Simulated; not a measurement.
# Br4SK2, r2SCAN: a self-consistent calculation at fixed positions

Program: an electronic-structure code (development build), plane waves with its own PAW datasets. The cell is a known structure type with other elements put in, at an estimated volume. It was generated, and needn't be a real material.

## Input

Lengths are in Å, energies in eV and positions fractional. Keys for the starting density, mixing and convergence are left out.

```yaml
crystal:
  lattice:
    - [7.430477, 0.0, 0.0]
    - [0.0, 7.430477, 0.0]
    - [0.0, 0.0, 4.321491]
  atoms:
    - { symbol: Br, position: [0.23323, 0.23323, 0.0] }
    - { symbol: Br, position: [0.76677, 0.23323, 0.0] }
    - { symbol: Br, position: [0.76677, 0.76677, 0.0] }
    - { symbol: Br, position: [0.23323, 0.76677, 0.0] }
    - { symbol: S, position: [0.0, 0.0, 0.0] }
    - { symbol: K, position: [0.5, 0.0, 0.5] }
    - { symbol: K, position: [0.0, 0.5, 0.5] }
kpoints:
  mp_grid: { grid: [3, 3, 4], shift: [0.5, 0.5, 0.0] }
magnetization:
  spin_polarized: false
scf:
  occupations: { method: fermi_dirac }
  lower_state_search: "off"
hamiltonian:
  pseudopotentials: { kind: paw }
  xc: r2scan
basis:
  ecutwfc: 500
```

## Result

- Free energy: -15169.7906 eV per cell, -2167.1129 eV per atom (its zero depends on the PAW datasets)
- Energy extrapolated to zero smearing: -15169.7905 eV per cell
- Valence electrons: 52
- k-points at the start of the run: 9
- Spin: not polarised

Electrons near each atom are the smooth valence density's integral over a sphere (radii in Å: Br 1.40, S 1.32, K 1.40). The spheres may overlap, only waves up to 11 Å⁻¹ are summed, and the values aren't ionic charges.

| Atom | Electrons |
|---|---|
| Br 1 | 6.10 |
| Br 2 | 6.10 |
| Br 3 | 6.10 |
| Br 4 | 6.10 |
| S 5 | 5.13 |
| K 6 | 7.81 |
| K 7 | 7.81 |

Long-wave Fourier components of the smooth valence density, as its integral over the cell times exp(-iG·r), in electrons:

| h k l | d, Å | Re | Im |
|---|---|---|---|
| 0 1 0 | 7.431 | 7.77 | 0.00 |
| 1 0 0 | 7.431 | 7.77 | 0.00 |
| 1 1 0 | 5.254 | -9.44 | 0.00 |
| 1 -1 0 | 5.254 | -9.44 | 0.00 |
| 0 0 1 | 4.322 | 9.25 | 0.00 |
| 0 1 1 | 3.736 | 4.91 | 0.00 |
| 0 1 -1 | 3.736 | 4.91 | 0.00 |
| 1 0 1 | 3.736 | 4.91 | 0.00 |
| 1 0 -1 | 3.736 | 4.91 | 0.00 |
| 0 2 0 | 3.715 | -0.26 | 0.00 |
| 2 0 0 | 3.715 | -0.26 | 0.00 |
| 1 1 1 | 3.338 | 13.9 | 0.00 |
| 1 1 -1 | 3.338 | 13.9 | 0.00 |
| 1 -1 1 | 3.338 | 13.9 | 0.00 |

This state isn't known to be the ground state.
